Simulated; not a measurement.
# Sr3As3Na3, revPBE with spin-orbit coupling: a self-consistent calculation at fixed positions

Program: an electronic-structure code (development build), plane waves with its own PAW datasets. The cell is strained, with displaced atoms. It was generated, and needn't be a real material.

## Input

Lengths are in Å, energies in eV and positions fractional. Keys for the starting density, mixing and convergence are left out.

```yaml
crystal:
  lattice:
    - [3.961849, 6.868322, -0.018369]
    - [-3.956582, 6.865281, -0.016292]
    - [-0.001216, -0.01172, 4.630819]
  atoms:
    - { symbol: Sr, position: [0.57275, 0.408016, 0.495123] }
    - { symbol: Sr, position: [0.415814, 0.962752, 0.507206] }
    - { symbol: Sr, position: [0.002683, 0.578131, 0.498872] }
    - { symbol: As, position: [0.021583, 0.981529, 0.499984] }
    - { symbol: As, position: [0.331254, 0.333239, 0.008129] }
    - { symbol: As, position: [0.6553, 0.679297, 0.003414] }
    - { symbol: Na, position: [0.232709, 0.774153, 0.98605] }
    - { symbol: Na, position: [0.766113, 0.996539, 0.007187] }
    - { symbol: Na, position: [0.982286, 0.241865, 0.006007] }
kpoints:
  mp_grid: { grid: [3, 3, 4], shift: [0.0, 0.5, 0.0] }
magnetization:
  noncollinear: true
  spin_orbit: true
scf:
  occupations: { method: fermi_dirac }
hamiltonian:
  pseudopotentials: { kind: paw_fr }
  xc: revpbe
basis:
  ecutwfc: 420
```

## Result

- Free energy: -29702.9364 eV per cell, -3300.3263 eV per atom (its zero depends on the PAW datasets)
- Energy extrapolated to zero smearing: -29702.9361 eV per cell
- Valence electrons: 102
- k-points at the start of the run: 19
- Spin: spinor wavefunctions, with every site's spin moment under 0.01 μB

Electrons near each atom are the smooth valence density's integral over a sphere (radii in Å: Sr 1.40, As 1.40, Na 1.40). The spheres may overlap, only waves up to 11 Å⁻¹ are summed, and the values aren't ionic charges.

| Atom | Electrons |
|---|---|
| Sr 1 | 8.00 |
| Sr 2 | 8.05 |
| Sr 3 | 8.00 |
| As 4 | 14.07 |
| As 5 | 14.00 |
| As 6 | 14.04 |
| Na 7 | 8.39 |
| Na 8 | 8.32 |
| Na 9 | 8.32 |

Long-wave Fourier components of the smooth valence density, as the integral over the cell of the density times exp(-iG·r), in electrons:

| h k l | d, Å | Re | Im |
|---|---|---|---|
| 1 1 0 | 6.867 | 5.00 | -1.28 |
| 1 0 0 | 6.862 | 2.85 | -2.29 |
| 0 1 0 | 6.858 | 4.69 | 3.52 |
| 0 0 1 | 4.631 | 15.4 | -0.84 |
| 2 1 0 | 3.965 | 21.6 | -2.95 |
| 1 2 0 | 3.962 | 25.7 | -0.88 |
| 1 -1 0 | 3.959 | 20.6 | 1.91 |
| 1 1 -1 | 3.848 | -11.7 | -0.21 |
| 1 0 -1 | 3.844 | -11.6 | 2.31 |
| 0 1 -1 | 3.841 | -8.12 | -2.39 |
| 0 1 1 | 3.834 | -10.8 | -1.16 |
| 1 0 1 | 3.833 | -9.82 | 2.49 |
| 1 1 1 | 3.830 | -10.5 | 1.10 |
| 2 2 0 | 3.433 | 2.05 | -0.11 |

This state isn't known to be the ground state.
